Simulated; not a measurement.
# Se12Rb8Ge4S, a composed functional: a self-consistent calculation at fixed positions

Program: an electronic-structure code (development build), plane waves with its own PAW datasets. The cell is a crystal's, with a point defect. It was generated, and needn't be a real material.

## Input

Lengths are in Å, energies in eV and positions fractional. Keys for the starting density, mixing and convergence are left out.

```yaml
crystal:
  lattice:
    - [5.052062, 6.902429, 8.326201]
    - [6.975146, -3.756326, 0.063279]
    - [1.677429, 3.88543, -8.72324]
  atoms:
    - { symbol: Se, position: [0.44261, 0.657239, 0.726749] }
    - { symbol: Se, position: [0.968822, 0.162232, 0.245736] }
    - { symbol: Se, position: [0.033489, 0.852349, 0.777918] }
    - { symbol: Se, position: [0.543205, 0.333266, 0.257148] }
    - { symbol: Se, position: [0.134385, 0.375572, 0.611543] }
    - { symbol: Se, position: [0.634868, 0.866053, 0.126613] }
    - { symbol: Se, position: [0.357205, 0.112298, 0.88096] }
    - { symbol: Se, position: [0.87596, 0.634106, 0.390252] }
    - { symbol: Rb, position: [0.106248, 0.188209, 0.965321] }
    - { symbol: Rb, position: [0.618207, 0.690692, 0.487464] }
    - { symbol: Rb, position: [0.398441, 0.284684, 0.518608] }
    - { symbol: Rb, position: [0.910126, 0.791624, 0.042321] }
    - { symbol: Ge, position: [0.048292, 0.382485, 0.350877] }
    - { symbol: Ge, position: [0.536191, 0.912178, 0.852379] }
    - { symbol: Ge, position: [0.462574, 0.08879, 0.146797] }
    - { symbol: Ge, position: [0.96036, 0.584627, 0.644678] }
    - { symbol: Rb, position: [0.305812, 0.637838, 0.971114] }
    - { symbol: Rb, position: [0.805384, 0.14065, 0.508592] }
    - { symbol: Rb, position: [0.184982, 0.866813, 0.511023] }
    - { symbol: Rb, position: [0.685037, 0.393409, 0.00711] }
    - { symbol: Se, position: [0.140239, 0.567654, 0.217884] }
    - { symbol: Se, position: [0.638775, 0.036592, 0.739798] }
    - { symbol: Se, position: [0.345997, 0.968215, 0.267168] }
    - { symbol: Se, position: [0.839054, 0.448144, 0.761723] }
    - { symbol: S, position: [0.969606, 0.794256, 0.522593] }
kpoints:
  mp_grid: { grid: [2, 3, 2], shift: [0.0, 0.0, 0.5] }
magnetization:
  spin_polarized: false
scf:
  occupations: { method: fermi_dirac }
  lower_state_search: "off"
hamiltonian:
  pseudopotentials: { kind: paw }
  xc:
    exchange: { pbe: { weight: 1.0, kappa: 0.993, mu: 0.199 } }
    correlation: pbesol
total_charge: -2
basis:
  ecutwfc: 420
```

## Result

- Free energy: -109795.9142 eV per cell, -4391.8366 eV per atom (its zero depends on the PAW datasets)
- Energy extrapolated to zero smearing: -109795.7715 eV per cell
- Valence electrons: 328
- k-points at the start of the run: 6
- Spin: not polarised

Electrons near each atom are the smooth valence density's integral over a sphere (radii in Å: Se 1.40, Rb 1.40, Ge 1.40, S 1.32). The spheres may overlap, only waves up to 11 Å⁻¹ are summed, and the values aren't ionic charges.

| Atom | Electrons |
|---|---|
| Se 1 | 15.01 |
| Se 2 | 15.22 |
| Se 3 | 15.17 |
| Se 4 | 15.07 |
| Se 5 | 15.05 |
| Se 6 | 14.98 |
| Se 7 | 15.02 |
| Se 8 | 15.58 |
| Rb 9 | 7.49 |
| Rb 10 | 7.46 |
| Rb 11 | 7.45 |
| Rb 12 | 7.49 |
| Ge 13 | 13.15 |
| Ge 14 | 13.03 |
| Ge 15 | 13.01 |
| Ge 16 | 13.32 |
| Rb 17 | 7.47 |
| Rb 18 | 7.48 |
| Rb 19 | 7.51 |
| Rb 20 | 7.45 |
| Se 21 | 14.97 |
| Se 22 | 15.15 |
| Se 23 | 15.02 |
| Se 24 | 15.02 |
| S 25 | 6.14 |

Long-wave Fourier components of the smooth valence density, as its integral over the cell times exp(-iG·r), in electrons:

| h k l | d, Å | Re | Im |
|---|---|---|---|
| 1 0 0 | 11.248 | 7.65 | -2.29 |
| 0 0 1 | 9.177 | -5.75 | 2.28 |
| 1 0 -1 | 8.582 | -34.6 | -1.34 |
| 0 1 0 | 7.879 | 5.52 | 5.61 |
| 1 1 0 | 6.761 | -64.4 | 1.33 |
| 1 0 1 | 6.204 | -49.9 | -4.80 |
| 1 -1 0 | 6.184 | -44.1 | -10.3 |
| 1 1 -1 | 6.061 | -0.44 | -7.46 |
| 0 1 -1 | 6.014 | 63.5 | 0.51 |
| 0 1 1 | 5.943 | 16.0 | -1.66 |
| 2 0 -1 | 5.671 | 3.13 | -0.15 |
| 2 0 0 | 5.624 | 60.7 | -1.49 |
| 1 -1 -1 | 5.577 | -0.07 | 2.79 |
| 1 1 1 | 4.982 | 3.94 | 0.27 |

This state isn't known to be the ground state.
